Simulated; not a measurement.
# Hg2Lu2, a composed functional: a self-consistent calculation at fixed positions

Program: an electronic-structure code (development build), plane waves with its own PAW datasets. The cell is strained, with displaced atoms. It was generated, and needn't be a real material.

## Input

Lengths are in Å, energies in eV and positions fractional. Keys for the starting density, mixing and convergence are left out.

```yaml
crystal:
  lattice:
    - [7.390472, -0.011584, -0.225381]
    - [-0.005792, 3.372415, 0.05693]
    - [-0.11269, 0.05693, 3.577115]
  atoms:
    - { symbol: Hg, position: [0.987082, 0.012059, 0.993796] }
    - { symbol: Hg, position: [0.518517, 0.040449, 0.991674] }
    - { symbol: Lu, position: [0.253071, 0.518983, 0.499996] }
    - { symbol: Lu, position: [0.755766, 0.502398, 0.489037] }
kpoints:
  mp_grid: { grid: [2, 4, 3], shift: [0, 0, 0] }
magnetization:
  spin_polarized: false
scf:
  occupations: { method: methfessel_paxton, width: 0.2127 }
hamiltonian:
  pseudopotentials: { kind: paw }
  xc: { preset: r2scan0, exx: 0.291 }
basis:
  ecutwfc: 500
```

## Result

The hybrid ran on the mesh above. Its free energy and density were then corrected to a 3×5×5 mesh, by adding the change that an r2SCAN run showed between the two meshes.

- Free energy: -57127.7190 eV per cell, -14281.9297 eV per atom (its zero depends on the PAW datasets)
- Valence electrons: 90
- k-points at the start of the run: 14
- Spin: not polarised

Electrons near each atom are the smooth valence density's integral over a sphere (radii in Å: Hg 1.40, Lu 1.40). The spheres may overlap, only waves up to 11 Å⁻¹ are summed, and the values aren't ionic charges.

| Atom | Electrons |
|---|---|
| Hg 1 | 18.85 |
| Hg 2 | 18.84 |
| Lu 3 | 22.77 |
| Lu 4 | 22.89 |

Long-wave Fourier components of the smooth valence density, as its integral over the cell times exp(-iG·r), in electrons:

| h k l | d, Å | Re | Im |
|---|---|---|---|
| 1 0 0 | 7.380 | 0.45 | 3.62 |
| 2 0 0 | 3.690 | -9.51 | 1.11 |
| 0 0 1 | 3.571 | -8.98 | 0.01 |
| 0 1 0 | 3.371 | -9.37 | -2.06 |
| 1 0 -1 | 3.295 | -1.37 | 2.89 |
| 1 0 1 | 3.139 | 0.85 | 2.36 |
| 1 -1 0 | 3.068 | -2.13 | 0.10 |
| 1 1 0 | 3.064 | 2.37 | 4.52 |
| 2 0 -1 | 2.649 | 53.2 | -4.60 |
| 0 1 1 | 2.492 | 50.8 | -3.46 |
| 2 -1 0 | 2.491 | 50.7 | 3.03 |
| 2 0 1 | 2.490 | 50.6 | -0.42 |
| 2 1 0 | 2.487 | 49.5 | -7.67 |
| 3 0 0 | 2.460 | -0.45 | 6.06 |

This state isn't known to be the ground state.
